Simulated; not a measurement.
# SrGaHSi, r2SCAN: a self-consistent calculation at fixed positions

Program: an electronic-structure code (development build), plane waves with its own PAW datasets. The cell is strained, with displaced atoms. It was generated, and needn't be a real material.

## Input

Lengths are in Å, energies in eV and positions fractional. Keys for the starting density, mixing and convergence are left out.

```yaml
crystal:
  lattice:
    - [2.128867, 3.686064, -0.003787]
    - [-2.126326, 3.684597, -0.002826]
    - [-0.001148, -0.004561, 5.077716]
  atoms:
    - { symbol: Sr, position: [0.002395, 0.00635, 0.000214] }
    - { symbol: Ga, position: [0.664632, 0.666564, 0.53359] }
    - { symbol: H, position: [0.686523, 0.650836, 0.911822] }
    - { symbol: Si, position: [0.344066, 0.329835, 0.445525] }
kpoints:
  mp_grid: { grid: [5, 5, 4], shift: [0.0, 0.5, 0.0] }
magnetization:
  spin_polarized: false
scf:
  occupations: { method: fermi_dirac }
  lower_state_search: "off"
hamiltonian:
  pseudopotentials: { kind: paw }
  xc: r2scan
basis:
  ecutwfc: 500
```

## Result

- Free energy: -8002.3414 eV per cell, -2000.5854 eV per atom (its zero depends on the PAW datasets)
- Energy extrapolated to zero smearing: -8002.3411 eV per cell
- Valence electrons: 28
- k-points at the start of the run: 51
- Spin: not polarised

Electrons near each atom are the smooth valence density's integral over a sphere (radii in Å: Sr 1.40, Ga 1.40, H 0.66, Si 1.40). The spheres may overlap, only waves up to 11 Å⁻¹ are summed, and the values aren't ionic charges.

| Atom | Electrons |
|---|---|
| Sr 1 | 8.01 |
| Ga 2 | 12.14 |
| H 3 | 0.66 |
| Si 4 | 3.30 |

Long-wave Fourier components of the smooth valence density, as the integral over the cell of the density times exp(-iG·r), in electrons:

| h k l | d, Å | Re | Im |
|---|---|---|---|
| 0 0 1 | 5.078 | -5.44 | 1.91 |
| 1 0 0 | 3.686 | -0.81 | 7.81 |
| 1 1 0 | 3.685 | -0.53 | -8.17 |
| 0 1 0 | 3.684 | -0.74 | 7.55 |
| 1 1 -1 | 2.985 | 6.69 | 7.00 |
| 1 0 -1 | 2.985 | 11.7 | -5.36 |
| 0 1 -1 | 2.983 | 11.4 | -5.47 |
| 1 0 1 | 2.981 | 7.10 | -7.17 |
| 0 1 1 | 2.981 | 6.81 | -7.46 |
| 1 1 1 | 2.980 | 11.3 | 5.10 |
| 0 0 2 | 2.539 | 11.9 | -2.49 |
| 2 1 0 | 2.128 | 10.5 | -0.08 |
| 1 -1 0 | 2.128 | 10.5 | 0.03 |
| 1 2 0 | 2.127 | 10.5 | -0.11 |

This state isn't known to be the ground state.
